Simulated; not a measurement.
# Tl6La2H2NaGa2, LDA: a self-consistent calculation at fixed positions

Program: an electronic-structure code (development build), plane waves with its own PAW datasets. The cell is a stack of two films. It was generated, and needn't be a real material.

## Input

Lengths are in Å, energies in eV and positions fractional. Keys for the starting density, mixing and convergence are left out.

```yaml
crystal:
  lattice:
    - [4.628974, -0.000138, 9.7e-05]
    - [-0.000144, 4.806156, -0.000299]
    - [0.000303, -0.000897, 14.401366]
  atoms:
    - { symbol: Tl, position: [0.774543, 0.434801, 0.095679] }
    - { symbol: Tl, position: [0.79944, 0.424787, 0.46715] }
    - { symbol: Tl, position: [0.758096, 0.917223, 0.276456] }
    - { symbol: Tl, position: [0.775127, 0.928416, 0.651539] }
    - { symbol: Tl, position: [0.271452, 0.945158, 0.094138] }
    - { symbol: Tl, position: [0.257228, 0.911797, 0.461526] }
    - { symbol: La, position: [0.269885, 0.424923, 0.277669] }
    - { symbol: La, position: [0.271673, 0.422459, 0.6477] }
    - { symbol: H, position: [0.925901, 0.083522, 0.950186] }
    - { symbol: H, position: [0.948801, 0.8227, 0.782919] }
    - { symbol: Na, position: [0.422226, 0.945661, 0.872034] }
    - { symbol: Ga, position: [0.948054, 0.408066, 0.947133] }
    - { symbol: Ga, position: [0.931943, 0.484764, 0.782259] }
kpoints:
  mp_grid: { grid: [4, 4, 2], shift: [0.0, 0.5, 0.5] }
magnetization:
  spin_polarized: false
scf:
  occupations: { method: fermi_dirac }
  lower_state_search: "off"
hamiltonian:
  pseudopotentials: { kind: paw }
  xc: lda
basis:
  ecutwfc: 420
```

## Result

- Free energy: -87943.0248 eV per cell, -6764.8481 eV per atom (its zero depends on the PAW datasets)
- Energy extrapolated to zero smearing: -87942.9091 eV per cell
- Valence electrons: 137
- k-points at the start of the run: 16
- Spin: not polarised

Electrons near each atom are the smooth valence density's integral over a sphere (radii in Å: Tl 1.40, La 1.40, H 0.66, Na 1.40, Ga 1.40). The spheres may overlap, only waves up to 11 Å⁻¹ are summed, and the values aren't ionic charges.

| Atom | Electrons |
|---|---|
| Tl 1 | 11.45 |
| Tl 2 | 11.29 |
| Tl 3 | 11.34 |
| Tl 4 | 11.38 |
| Tl 5 | 11.26 |
| Tl 6 | 11.28 |
| La 7 | 8.18 |
| La 8 | 8.32 |
| H 9 | 0.65 |
| H 10 | 0.64 |
| Na 11 | 8.19 |
| Ga 12 | 12.41 |
| Ga 13 | 12.39 |

Long-wave Fourier components of the smooth valence density, as its integral over the cell times exp(-iG·r), in electrons:

| h k l | d, Å | Re | Im |
|---|---|---|---|
| 0 0 1 | 14.401 | 0.69 | 0.44 |
| 0 0 2 | 7.201 | 1.60 | -2.58 |
| 0 1 0 | 4.806 | -7.08 | -1.33 |
| 0 0 3 | 4.801 | -1.41 | -6.16 |
| 1 0 0 | 4.629 | 18.2 | 10.5 |
| 0 1 -1 | 4.559 | -7.55 | 2.05 |
| 0 1 1 | 4.559 | -4.87 | -14.4 |
| 1 0 1 | 4.407 | 2.21 | 9.89 |
| 1 0 -1 | 4.407 | 8.47 | -8.99 |
| 0 1 -2 | 3.998 | -1.92 | -2.83 |
| 0 1 2 | 3.997 | -0.45 | -10.0 |
| 1 0 2 | 3.894 | 3.22 | -1.47 |
| 1 0 -2 | 3.894 | -0.66 | -9.68 |
| 0 0 4 | 3.600 | 0.84 | 3.09 |

This state isn't known to be the ground state.
